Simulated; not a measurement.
# Cu4Rh4Se4, r2SCAN +U: a self-consistent calculation at fixed positions

Program: an electronic-structure code (development build), plane waves with its own PAW datasets. The cell is a known structure type with other elements put in, at an estimated volume. It was generated, and needn't be a real material.

## Input

Lengths are in Å, energies in eV and positions fractional. Keys for the starting density, mixing and convergence are left out.

```yaml
crystal:
  lattice:
    - [5.752758, 0.0, 0.0]
    - [0.0, 5.807273, 0.0]
    - [0.0, 0.0, 5.730761]
  atoms:
    - { symbol: Cu, position: [0.3833, 0.1364, 0.6168] }
    - { symbol: Cu, position: [0.6167, 0.8636, 0.1168] }
    - { symbol: Cu, position: [0.1167, 0.1364, 0.1168] }
    - { symbol: Cu, position: [0.8833, 0.8636, 0.6168] }
    - { symbol: Rh, position: [0.0086, 0.742, 0.0] }
    - { symbol: Rh, position: [0.9914, 0.258, 0.5] }
    - { symbol: Rh, position: [0.4914, 0.742, 0.5] }
    - { symbol: Rh, position: [0.5086, 0.258, 0.0] }
    - { symbol: Se, position: [0.6198, 0.3759, 0.382] }
    - { symbol: Se, position: [0.3802, 0.6241, 0.882] }
    - { symbol: Se, position: [0.8802, 0.3759, 0.882] }
    - { symbol: Se, position: [0.1198, 0.6241, 0.382] }
kpoints:
  mp_grid: { grid: [3, 3, 3], shift: [0.0, 0.0, 0.0] }
magnetization:
  spin_polarized: false
scf:
  occupations: { method: fermi_dirac }
  lower_state_search: "off"
hamiltonian:
  pseudopotentials: { kind: paw }
  xc: r2scan
  hubbard:
    projectors: all-electron-ortho-atomic
    sites: [{ species: Rh, l: d, u_eff: 2.34 }]
total_charge: -2
basis:
  ecutwfc: 500
```

## Result

- Free energy: -74059.1477 eV per cell, -6171.5956 eV per atom (its zero depends on the PAW datasets)
- Energy extrapolated to zero smearing: -74059.0305 eV per cell
- Valence electrons: 210
- k-points at the start of the run: 8
- Spin: not polarised

Electrons near each atom are the smooth valence density's integral over a sphere (radii in Å: Cu 1.40, Rh 1.40, Se 1.40). The spheres may overlap, only waves up to 11 Å⁻¹ are summed, and the values aren't ionic charges.

| Atom | Electrons |
|---|---|
| Cu 1 | 18.80 |
| Cu 2 | 18.80 |
| Cu 3 | 18.80 |
| Cu 4 | 18.80 |
| Rh 5 | 16.82 |
| Rh 6 | 16.82 |
| Rh 7 | 16.82 |
| Rh 8 | 16.82 |
| Se 9 | 15.57 |
| Se 10 | 15.57 |
| Se 11 | 15.57 |
| Se 12 | 15.57 |

Eigenvalues of the Hubbard occupation matrices (for one spin):

- Rh 5 4d: 0.73 0.77 0.94 0.95 0.95
- Rh 6 4d: 0.73 0.77 0.94 0.95 0.95
- Rh 7 4d: 0.73 0.77 0.94 0.95 0.95
- Rh 8 4d: 0.73 0.77 0.94 0.95 0.95

Long-wave Fourier components of the smooth valence density, as its integral over the cell times exp(-iG·r), in electrons:

| h k l | d, Å | Re | Im |
|---|---|---|---|
| 0 1 0 | 5.807 | 2.57 | 0.00 |
| 1 1 0 | 4.087 | -5.64 | 0.00 |
| 1 -1 0 | 4.087 | 5.64 | 0.00 |
| 1 1 1 | 3.328 | -6.89 | 3.69 |
| 1 1 -1 | 3.328 | 6.89 | 3.69 |
| 1 -1 1 | 3.328 | 6.89 | -3.69 |
| 1 -1 -1 | 3.328 | -6.89 | -3.69 |
| 0 2 0 | 2.904 | -49.6 | 0.00 |
| 2 0 0 | 2.876 | 50.2 | 0.00 |
| 0 0 2 | 2.865 | 51.1 | -14.8 |
| 1 2 0 | 2.592 | -62.9 | 0.00 |
| 1 -2 0 | 2.592 | 62.9 | 0.00 |
| 2 1 0 | 2.578 | -0.16 | 0.00 |
| 2 -1 0 | 2.578 | -0.16 | 0.00 |

This state isn't known to be the ground state.
